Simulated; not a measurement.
# CoCr, PBE: a self-consistent calculation at fixed positions

Program: an electronic-structure code (development build), plane waves with its own PAW datasets. The cell is a known structure type with other elements put in, at an estimated volume, with no exact symmetry. It was generated, and needn't be a real material.

## Input

Lengths are in Å, energies in eV and positions fractional. Keys for the starting density, mixing and convergence are left out.

```yaml
crystal:
  lattice:
    - [2.7910199, 0.11109064, -0.10524361]
    - [0.07284251, 2.81456102, 0.04685693]
    - [0.01083396, 0.02156477, 2.70279383]
  atoms:
    - { symbol: Co, position: [0.990526524, 0.043677107, 0.979989361], spin: 1.74, spin_axis: [0.0, 0.0, 1.0] }
    - { symbol: Cr, position: [0.47040851, 0.482526042, 0.504381778], spin: 1.74, spin_axis: [0.465, 0.0, -0.88531] }
kpoints:
  mp_grid: { grid: [6, 6, 7], shift: [0.0, 0.5, 0.0] }
magnetization:
  noncollinear: true
  spin_orbit: false
scf:
  occupations: { method: fermi_dirac, width: 0.0292 }
hamiltonian:
  pseudopotentials: { kind: paw }
  xc: pbe
basis:
  ecutwfc: 420
```

## Result

The moments were held by a constraint that the input above leaves out: spin_locking {"lock_directions": true}.

- Free energy: -8503.0792 eV per cell, -4251.5396 eV per atom (its zero depends on the PAW datasets)
- Energy extrapolated to zero smearing: -8503.0739 eV per cell
- Valence electrons: 31
- k-points at the start of the run: 126
- Spin: spinor wavefunctions, with every site's spin moment under 0.01 μB

Electrons near each atom are the smooth valence density's integral over a sphere (radii in Å: Co 1.39, Cr 1.40). The spheres may overlap, only waves up to 11 Å⁻¹ are summed, and the values aren't ionic charges.

| Atom | Electrons |
|---|---|
| Co 1 | 17.42 |
| Cr 2 | 14.08 |

Long-wave Fourier components of the smooth valence density, as its integral over the cell times exp(-iG·r), in electrons:

| h k l | d, Å | Re | Im |
|---|---|---|---|
| 0 1 0 | 2.809 | 2.80 | -4.33 |
| 1 0 0 | 2.788 | 3.33 | -0.94 |
| 0 0 1 | 2.700 | 3.12 | 1.75 |
| 1 1 0 | 2.047 | 15.9 | -0.12 |
| 1 0 -1 | 1.974 | 15.7 | 0.74 |
| 0 1 1 | 1.974 | 15.7 | -0.86 |
| 0 1 -1 | 1.921 | 14.6 | -2.73 |
| 1 -1 0 | 1.917 | 14.9 | 3.48 |
| 1 0 1 | 1.907 | 15.1 | 2.66 |
| 1 1 -1 | 1.636 | 2.51 | -4.22 |
| 1 1 1 | 1.627 | 2.84 | -2.01 |
| 1 -1 -1 | 1.595 | 2.53 | 1.06 |
| 1 -1 1 | 1.532 | 1.86 | 2.96 |
| 0 2 0 | 1.405 | 9.35 | -2.52 |
